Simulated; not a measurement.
# Bi3Nd, PBE: a self-consistent calculation at fixed positions

Program: an electronic-structure code (development build), plane waves with its own PAW datasets. The cell is a known structure type with other elements put in, then strained and with its atoms displaced. It was generated, and needn't be a real material.

## Input

Lengths are in Å, energies in eV and positions fractional. Keys for the starting density, mixing and convergence are left out.

```yaml
crystal:
  lattice:
    - [4.813005, 0.019989, -0.013628]
    - [0.019989, 4.848123, -0.028015]
    - [-0.013628, -0.028015, 4.768006]
  atoms:
    - { symbol: Bi, position: [0.964381, 0.507259, 0.453697] }
    - { symbol: Bi, position: [0.500512, 0.958149, 0.500129] }
    - { symbol: Bi, position: [0.516174, 0.492255, 0.990115] }
    - { symbol: Nd, position: [0.016815, 0.009144, 0.995004] }
kpoints:
  mp_grid: { grid: [4, 4, 4], shift: [0.0, 0.0, 0.5] }
magnetization:
  spin_polarized: false
scf:
  occupations: { method: fermi_dirac }
  lower_state_search: "off"
hamiltonian:
  pseudopotentials: { kind: paw }
  xc: pbe
basis:
  ecutwfc: 420
```

## Result

- Free energy: -44520.5754 eV per cell, -11130.1439 eV per atom (its zero depends on the PAW datasets)
- Energy extrapolated to zero smearing: -44520.2793 eV per cell
- Valence electrons: 59
- k-points at the start of the run: 32
- Spin: not polarised

Electrons near each atom are the smooth valence density's integral over a sphere (radii in Å: Bi 1.40, Nd 1.40). The spheres may overlap, only waves up to 11 Å⁻¹ are summed, and the values aren't ionic charges.

| Atom | Electrons |
|---|---|
| Bi 1 | 12.92 |
| Bi 2 | 12.91 |
| Bi 3 | 12.92 |
| Nd 4 | 11.58 |

Long-wave Fourier components of the smooth valence density, as its integral over the cell times exp(-iG·r), in electrons:

| h k l | d, Å | Re | Im |
|---|---|---|---|
| 0 1 0 | 4.848 | -1.72 | 2.33 |
| 1 0 0 | 4.813 | -1.63 | 2.64 |
| 0 0 1 | 4.768 | -0.90 | -2.23 |
| 1 1 0 | 3.430 | -1.10 | -5.61 |
| 0 1 -1 | 3.419 | -1.65 | -5.83 |
| 1 -1 0 | 3.401 | -0.92 | -1.73 |
| 1 0 -1 | 3.397 | -1.36 | 1.03 |
| 0 1 1 | 3.380 | -1.36 | -1.35 |
| 1 0 1 | 3.378 | -0.32 | -4.63 |
| 1 1 -1 | 2.800 | 27.4 | -0.93 |
| 1 -1 1 | 2.775 | 26.1 | 1.19 |
| 1 1 1 | 2.768 | 26.4 | 4.37 |
| 1 -1 -1 | 2.764 | 26.9 | -4.00 |
| 0 2 0 | 2.424 | 21.9 | 2.51 |

This state isn't known to be the ground state.
